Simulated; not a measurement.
# BaGa2NiO5, PBE: a self-consistent calculation at fixed positions

Program: an electronic-structure code (development build), plane waves with its own PAW datasets. The cell is a known structure type with other elements put in, then strained and with its atoms displaced. It was generated, and needn't be a real material.

## Input

Lengths are in Å, energies in eV and positions fractional. Keys for the starting density, mixing and convergence are left out.

```yaml
crystal:
  lattice:
    - [0.05265, 5.543908, -0.061873]
    - [3.672888, 0.03455, 0.120133]
    - [1.685688, 2.849078, -5.283607]
  atoms:
    - { symbol: Ba, position: [0.494531, 0.508, 0.009038] }
    - { symbol: Ga, position: [0.219318, 0.705094, 0.603477] }
    - { symbol: Ga, position: [0.791795, 0.318707, 0.389262] }
    - { symbol: Ni, position: [0.018172, 0.029661, 0.980007] }
    - { symbol: O, position: [0.368096, 0.129432, 0.700317] }
    - { symbol: O, position: [0.905612, 0.1116, 0.715108] }
    - { symbol: O, position: [0.636348, 0.871446, 0.270937] }
    - { symbol: O, position: [0.081118, 0.881495, 0.307327] }
    - { symbol: O, position: [0.020958, 0.513163, 0.007423] }
kpoints:
  mp_grid: { grid: [4, 5, 4], shift: [0.5, 0.5, 0.5] }
magnetization:
  spin_polarized: false
scf:
  occupations: { method: fermi_dirac }
  lower_state_search: "off"
hamiltonian:
  pseudopotentials: { kind: paw }
  xc: pbe
basis:
  ecutwfc: 420
```

## Result

- Free energy: -22191.9856 eV per cell, -2465.7762 eV per atom (its zero depends on the PAW datasets)
- Energy extrapolated to zero smearing: -22191.9404 eV per cell
- Valence electrons: 84
- k-points at the start of the run: 40
- Spin: not polarised

Electrons near each atom are the smooth valence density's integral over a sphere (radii in Å: Ba 1.40, Ga 1.40, Ni 1.38, O 0.95). The spheres may overlap, only waves up to 11 Å⁻¹ are summed, and the values aren't ionic charges.

| Atom | Electrons |
|---|---|
| Ba 1 | 7.43 |
| Ga 2 | 11.95 |
| Ga 3 | 11.91 |
| Ni 4 | 18.82 |
| O 5 | 5.65 |
| O 6 | 5.57 |
| O 7 | 5.61 |
| O 8 | 5.55 |
| O 9 | 5.81 |

Long-wave Fourier components of the smooth valence density, as its integral over the cell times exp(-iG·r), in electrons:

| h k l | d, Å | Re | Im |
|---|---|---|---|
| 0 0 1 | 5.303 | 5.28 | 0.96 |
| 1 0 1 | 4.960 | 25.6 | 0.23 |
| 1 0 0 | 4.865 | 21.8 | -2.40 |
| 0 1 0 | 3.538 | 12.3 | -1.39 |
| 0 1 1 | 3.396 | 8.71 | 0.78 |
| 1 1 1 | 3.086 | -4.24 | 0.30 |
| 1 -1 0 | 3.030 | -2.03 | 0.85 |
| 1 0 2 | 3.013 | -3.22 | 1.73 |
| 1 0 -1 | 2.950 | -2.65 | -2.30 |
| 2 0 1 | 2.771 | 20.2 | -3.99 |
| 1 1 0 | 2.719 | 24.9 | -3.86 |
| 1 -1 1 | 2.711 | 22.6 | 4.80 |
| 0 0 2 | 2.651 | 8.78 | 2.29 |
| 0 1 -1 | 2.634 | 5.64 | -5.15 |

This state isn't known to be the ground state.
